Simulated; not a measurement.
# SiCaO4Ho2, PBEsol: a self-consistent calculation at fixed positions

Program: an electronic-structure code (development build), plane waves with its own PAW datasets. The cell is a known structure type with other elements put in, at an estimated volume. It was generated, and needn't be a real material.

## Input

Lengths are in Å, energies in eV and positions fractional. Keys for the starting density, mixing and convergence are left out.

```yaml
crystal:
  lattice:
    - [-2.715477, 2.715477, 3.489713]
    - [2.715477, -2.715477, 3.489713]
    - [2.715477, 2.715477, -3.489713]
  atoms:
    - { symbol: Si, position: [0.0, 0.0, 0.0] }
    - { symbol: Ca, position: [0.5, 0.5, 0.0] }
    - { symbol: O, position: [0.331, 0.331, 0.378] }
    - { symbol: O, position: [0.669, 0.047, 0.0] }
    - { symbol: O, position: [0.953, 0.953, 0.622] }
    - { symbol: O, position: [0.047, 0.669, 0.0] }
    - { symbol: Ho, position: [0.75, 0.25, 0.5] }
    - { symbol: Ho, position: [0.25, 0.75, 0.5] }
kpoints:
  mp_grid: { grid: [4, 4, 5], shift: [0.5, 0.5, 0.0] }
magnetization:
  spin_polarized: false
scf:
  occupations: { method: fermi_dirac, width: 0.0807 }
  lower_state_search: "off"
hamiltonian:
  pseudopotentials: { kind: paw }
  xc: pbesol
basis:
  ecutwfc: 420
```

## Result

- Free energy: -27077.0157 eV per cell, -3384.6270 eV per atom (its zero depends on the PAW datasets)
- Energy extrapolated to zero smearing: -27076.6190 eV per cell
- Valence electrons: 80
- k-points at the start of the run: 26
- Spin: not polarised

Electrons near each atom are the smooth valence density's integral over a sphere (radii in Å: Si 1.40, Ca 1.40, O 0.95, Ho 1.40). The spheres may overlap, only waves up to 11 Å⁻¹ are summed, and the values aren't ionic charges.

| Atom | Electrons |
|---|---|
| Si 1 | 5.47 |
| Ca 2 | 8.64 |
| O 3 | 5.81 |
| O 4 | 5.81 |
| O 5 | 5.81 |
| O 6 | 5.81 |
| Ho 7 | 19.68 |
| Ho 8 | 19.68 |

Long-wave Fourier components of the smooth valence density, as its integral over the cell times exp(-iG·r), in electrons:

| h k l | d, Å | Re | Im |
|---|---|---|---|
| 1 0 0 | 4.286 | -0.36 | 0.00 |
| 0 1 0 | 4.286 | -0.36 | 0.00 |
| 0 1 -1 | 4.286 | -0.36 | 0.00 |
| 1 0 -1 | 4.286 | -0.36 | 0.00 |
| 0 0 1 | 3.840 | -20.5 | 0.00 |
| 1 -1 0 | 3.840 | -20.5 | 0.00 |
| 1 1 -1 | 3.490 | -26.4 | 0.00 |
| 1 -1 1 | 2.716 | 19.3 | 0.00 |
| 1 -1 -1 | 2.716 | 19.3 | 0.00 |
| 0 2 -1 | 2.583 | 29.4 | -13.5 |
| 1 1 0 | 2.583 | 29.4 | 13.5 |
| 1 1 -2 | 2.583 | 29.4 | 13.5 |
| 2 0 -1 | 2.583 | 29.4 | -13.5 |
| 1 0 1 | 2.294 | -6.43 | 7.23 |

This state isn't known to be the ground state.
